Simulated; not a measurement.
# Al2LaHg2, r2SCAN: a self-consistent calculation at fixed positions

Program: an electronic-structure code (development build), plane waves with its own PAW datasets. The cell is a known structure type with other elements put in, then strained and with its atoms displaced. It was generated, and needn't be a real material.

## Input

Lengths are in Å, energies in eV and positions fractional. Keys for the starting density, mixing and convergence are left out.

```yaml
crystal:
  lattice:
    - [-0.035773, 4.549291, -0.031875]
    - [4.640508, -0.035773, 0.078031]
    - [2.202238, 2.297662, -5.890317]
  atoms:
    - { symbol: Al, position: [0.722967, 0.197272, 0.52763] }
    - { symbol: Al, position: [0.265117, 0.735373, 0.496364] }
    - { symbol: La, position: [0.017001, 0.018569, 0.01349] }
    - { symbol: Hg, position: [0.391348, 0.383128, 0.229734] }
    - { symbol: Hg, position: [0.597747, 0.629243, 0.753016] }
kpoints:
  mp_grid: { grid: [4, 4, 3], shift: [0.0, 0.5, 0.0] }
magnetization:
  spin_polarized: false
scf:
  occupations: { method: fermi_dirac, width: 0.0801 }
  lower_state_search: "off"
hamiltonian:
  pseudopotentials: { kind: paw }
  xc: r2scan
basis:
  ecutwfc: 500
```

## Result

- Free energy: -35002.8757 eV per cell, -7000.5751 eV per atom (its zero depends on the PAW datasets)
- Energy extrapolated to zero smearing: -35002.8595 eV per cell
- Valence electrons: 57
- k-points at the start of the run: 24
- Spin: not polarised

Electrons near each atom are the smooth valence density's integral over a sphere (radii in Å: Al 1.40, La 1.40, Hg 1.40). The spheres may overlap, only waves up to 11 Å⁻¹ are summed, and the values aren't ionic charges.

| Atom | Electrons |
|---|---|
| Al 1 | 1.94 |
| Al 2 | 1.92 |
| La 3 | 8.08 |
| Hg 4 | 18.73 |
| Hg 5 | 18.80 |

Long-wave Fourier components of the smooth valence density, as its integral over the cell times exp(-iG·r), in electrons:

| h k l | d, Å | Re | Im |
|---|---|---|---|
| 0 0 1 | 5.910 | 6.72 | -0.27 |
| 0 1 0 | 4.368 | -16.0 | 0.18 |
| 0 1 1 | 4.269 | -17.4 | -1.63 |
| 1 0 1 | 4.264 | -14.4 | -3.03 |
| 1 0 0 | 4.226 | -19.1 | -1.54 |
| 1 -1 0 | 3.272 | 29.6 | 2.25 |
| 1 1 1 | 3.223 | 29.2 | -0.27 |
| 0 1 -1 | 3.054 | 20.1 | -1.73 |
| 1 0 2 | 2.998 | 21.2 | 1.42 |
| 1 0 -1 | 2.958 | 17.5 | -0.34 |
| 0 0 2 | 2.955 | -19.8 | -3.42 |
| 0 1 2 | 2.954 | 18.5 | -0.04 |
| 1 -1 1 | 2.904 | 3.18 | -0.65 |
| 1 1 0 | 2.846 | 7.61 | -0.62 |

This state isn't known to be the ground state.
